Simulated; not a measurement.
# Rh2K2Mn2, PBE: a self-consistent calculation at fixed positions

Program: an electronic-structure code (development build), plane waves with its own PAW datasets. The cell is a known structure type with other elements put in, at an estimated volume. It was generated, and needn't be a real material.

## Input

Lengths are in Å, energies in eV and positions fractional. Keys for the starting density, mixing and convergence are left out.

```yaml
crystal:
  lattice:
    - [4.282765, 0.0, 0.0]
    - [0.0, 4.282765, 0.0]
    - [0.0, 0.0, 7.659371]
  atoms:
    - { symbol: Rh, position: [0.0, 0.5, 0.178] }
    - { symbol: Rh, position: [0.5, 0.0, 0.822] }
    - { symbol: K, position: [0.0, 0.5, 0.646] }
    - { symbol: K, position: [0.5, 0.0, 0.354] }
    - { symbol: Mn, position: [0.0, 0.0, 0.0] }
    - { symbol: Mn, position: [0.5, 0.5, 0.0] }
kpoints:
  mp_grid: { grid: [4, 4, 3], shift: [0.5, 0.5, 0.0] }
magnetization:
  spin_polarized: false
scf:
  occupations: { method: cold, width: 0.0159 }
  lower_state_search: "off"
hamiltonian:
  pseudopotentials: { kind: paw }
  xc: pbe
basis:
  ecutwfc: 420
```

## Result

- Free energy: -23674.0776 eV per cell, -3945.6796 eV per atom (its zero depends on the PAW datasets)
- Energy extrapolated to zero smearing: -23674.0773 eV per cell
- Valence electrons: 82
- k-points at the start of the run: 6
- Spin: not polarised

Electrons near each atom are the smooth valence density's integral over a sphere (radii in Å: Rh 1.40, K 1.40, Mn 1.40). The spheres may overlap, only waves up to 11 Å⁻¹ are summed, and the values aren't ionic charges.

| Atom | Electrons |
|---|---|
| Rh 1 | 16.17 |
| Rh 2 | 16.17 |
| K 3 | 7.89 |
| K 4 | 7.89 |
| Mn 5 | 14.35 |
| Mn 6 | 14.35 |

Long-wave Fourier components of the smooth valence density, as its integral over the cell times exp(-iG·r), in electrons:

| h k l | d, Å | Re | Im |
|---|---|---|---|
| 0 0 1 | 7.659 | 32.3 | 0.00 |
| 0 0 2 | 3.830 | 4.56 | 0.00 |
| 0 1 1 | 3.738 | 0.00 | 13.0 |
| 0 1 -1 | 3.738 | 0.00 | -13.0 |
| 1 0 1 | 3.738 | 0.00 | -13.0 |
| 1 0 -1 | 3.738 | 0.00 | 13.0 |
| 1 1 0 | 3.028 | -10.9 | 0.00 |
| 1 -1 0 | 3.028 | -10.9 | 0.00 |
| 0 1 2 | 2.855 | 0.00 | 25.4 |
| 0 1 -2 | 2.855 | 0.00 | -25.4 |
| 1 0 2 | 2.855 | 0.00 | -25.4 |
| 1 0 -2 | 2.855 | 0.00 | 25.4 |
| 1 1 1 | 2.816 | 16.8 | 0.00 |
| 1 1 -1 | 2.816 | 16.8 | 0.00 |

This state isn't known to be the ground state.
